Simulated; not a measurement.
# SbMo4Na3, PBE: a self-consistent calculation at fixed positions

Program: an electronic-structure code (development build), plane waves with its own PAW datasets. The cell is a known structure type with other elements put in, at an estimated volume. It was generated, and needn't be a real material.

## Input

Lengths are in Å, energies in eV and positions fractional. Keys for the starting density, mixing and convergence are left out.

```yaml
crystal:
  lattice:
    - [-3.440935, 3.440935, 3.440935]
    - [3.440935, -3.440935, 3.440935]
    - [3.440935, 3.440935, -3.440935]
  atoms:
    - { symbol: Sb, position: [0.0, 0.0, 0.0] }
    - { symbol: Mo, position: [0.3804, 0.3804, 0.3804] }
    - { symbol: Mo, position: [0.6196, 0.0, 0.0] }
    - { symbol: Mo, position: [0.0, 0.0, 0.6196] }
    - { symbol: Mo, position: [0.0, 0.6196, 0.0] }
    - { symbol: Na, position: [0.0, 0.5, 0.5] }
    - { symbol: Na, position: [0.5, 0.0, 0.5] }
    - { symbol: Na, position: [0.5, 0.5, 0.0] }
kpoints:
  mp_grid: { grid: [4, 4, 4], shift: [0.0, 0.0, 0.0] }
magnetization:
  spin_polarized: false
scf:
  occupations: { method: cold, width: 0.0105 }
  lower_state_search: "off"
hamiltonian:
  pseudopotentials: { kind: paw }
  xc: pbe
basis:
  ecutwfc: 420
```

## Result

- Free energy: -30749.1401 eV per cell, -3843.6425 eV per atom (its zero depends on the PAW datasets)
- Energy extrapolated to zero smearing: -30749.1401 eV per cell
- Valence electrons: 98
- k-points at the start of the run: 8
- Spin: not polarised

Electrons near each atom are the smooth valence density's integral over a sphere (radii in Å: Sb 1.40, Mo 1.40, Na 1.40). The spheres may overlap, only waves up to 11 Å⁻¹ are summed, and the values aren't ionic charges.

| Atom | Electrons |
|---|---|
| Sb 1 | 14.46 |
| Mo 2 | 12.58 |
| Mo 3 | 12.58 |
| Mo 4 | 12.58 |
| Mo 5 | 12.58 |
| Na 6 | 8.60 |
| Na 7 | 8.60 |
| Na 8 | 8.60 |

Long-wave Fourier components of the smooth valence density, as its integral over the cell times exp(-iG·r), in electrons:

| h k l | d, Å | Re | Im |
|---|---|---|---|
| 0 0 1 | 4.866 | 10.1 | 0.00 |
| 0 1 0 | 4.866 | 10.1 | 0.00 |
| 0 1 -1 | 4.866 | 10.1 | 0.00 |
| 1 0 0 | 4.866 | 10.1 | 0.00 |
| 1 0 -1 | 4.866 | 10.1 | 0.00 |
| 1 -1 0 | 4.866 | 10.1 | 0.00 |
| 1 1 -1 | 3.441 | 5.53 | 0.00 |
| 1 -1 1 | 3.441 | 5.53 | 0.00 |
| 1 -1 -1 | 3.441 | 5.53 | 0.00 |
| 0 1 1 | 2.809 | -0.91 | 16.9 |
| 0 1 -2 | 2.809 | -0.91 | 16.9 |
| 0 2 -1 | 2.809 | -0.91 | -16.9 |
| 1 0 1 | 2.809 | -0.91 | 16.9 |
| 1 0 -2 | 2.809 | -0.91 | 16.9 |

This state isn't known to be the ground state.
